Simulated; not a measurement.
# Zn12Ho, PBE: a self-consistent calculation at fixed positions

Program: an electronic-structure code (development build), plane waves with its own PAW datasets. The cell is a slab in vacuum. It was generated, and needn't be a real material.

## Input

Lengths are in Å, energies in eV and positions fractional. Keys for the starting density, mixing and convergence are left out.

```yaml
crystal:
  lattice:
    - [10.450994, 0.0, 0.0]
    - [2.032443, 6.616966, 0.0]
    - [0.0, 0.0, 12.989944]
  atoms:
    - { symbol: Zn, position: [0.845948, 0.442783, 0.134417] }
    - { symbol: Zn, position: [0.990572, 0.786214, 0.220932] }
    - { symbol: Zn, position: [0.665905, 0.782829, 0.200848] }
    - { symbol: Zn, position: [0.535123, 0.422514, 0.117882] }
    - { symbol: Zn, position: [0.386755, 0.869271, 0.118796] }
    - { symbol: Zn, position: [0.313296, 0.249866, 0.073041] }
    - { symbol: Zn, position: [0.132214, 0.349886, 0.213205] }
    - { symbol: Zn, position: [0.835481, 0.80661, 0.029164] }
    - { symbol: Zn, position: [0.570784, 0.034575, 0.043325] }
    - { symbol: Zn, position: [0.254058, 0.609008, 0.164715] }
    - { symbol: Zn, position: [0.755108, 0.105709, 0.165322] }
    - { symbol: Zn, position: [0.073491, 0.522842, 0.043067] }
    - { symbol: Ho, position: [0.073949, 0.021507, 0.044229] }
kpoints:
  mp_grid: { grid: [2, 3, 1], shift: [0.5, 0.0, 0.0] }
magnetization:
  spin_polarized: false
scf:
  occupations: { method: fermi_dirac }
  lower_state_search: "off"
hamiltonian:
  pseudopotentials: { kind: paw }
  xc: pbe
basis:
  ecutwfc: 420
```

## Result

- Free energy: -51139.6160 eV per cell, -3933.8166 eV per atom (its zero depends on the PAW datasets)
- Energy extrapolated to zero smearing: -51139.1676 eV per cell
- Valence electrons: 165
- k-points at the start of the run: 3
- Spin: not polarised

Electrons near each atom are the smooth valence density's integral over a sphere (radii in Å: Zn 1.40, Ho 1.40). The spheres may overlap, only waves up to 11 Å⁻¹ are summed, and the values aren't ionic charges.

| Atom | Electrons |
|---|---|
| Zn 1 | 10.99 |
| Zn 2 | 10.94 |
| Zn 3 | 11.00 |
| Zn 4 | 10.90 |
| Zn 5 | 11.05 |
| Zn 6 | 11.18 |
| Zn 7 | 11.11 |
| Zn 8 | 11.05 |
| Zn 9 | 11.10 |
| Zn 10 | 11.17 |
| Zn 11 | 11.08 |
| Zn 12 | 11.15 |
| Ho 13 | 18.84 |

Long-wave Fourier components of the smooth valence density, as its integral over the cell times exp(-iG·r), in electrons:

| h k l | d, Å | Re | Im |
|---|---|---|---|
| 0 0 1 | 12.990 | 109 | -98.2 |
| 1 0 0 | 9.990 | 19.1 | -3.16 |
| 1 0 1 | 7.919 | 10.3 | -13.1 |
| 1 0 -1 | 7.919 | 10.1 | 4.07 |
| 0 1 0 | 6.617 | 8.10 | 7.72 |
| 0 0 2 | 6.495 | 12.5 | -101 |
| 1 1 0 | 6.458 | -17.0 | 19.3 |
| 0 1 1 | 5.896 | 19.4 | 4.66 |
| 0 1 -1 | 5.896 | 4.96 | -4.74 |
| 1 1 1 | 5.783 | 0.39 | 18.2 |
| 1 1 -1 | 5.783 | -21.1 | 3.06 |
| 1 0 2 | 5.445 | -0.95 | -5.69 |
| 1 0 -2 | 5.445 | 4.64 | -7.93 |
| 2 0 0 | 4.995 | 1.64 | -15.0 |

This state isn't known to be the ground state.
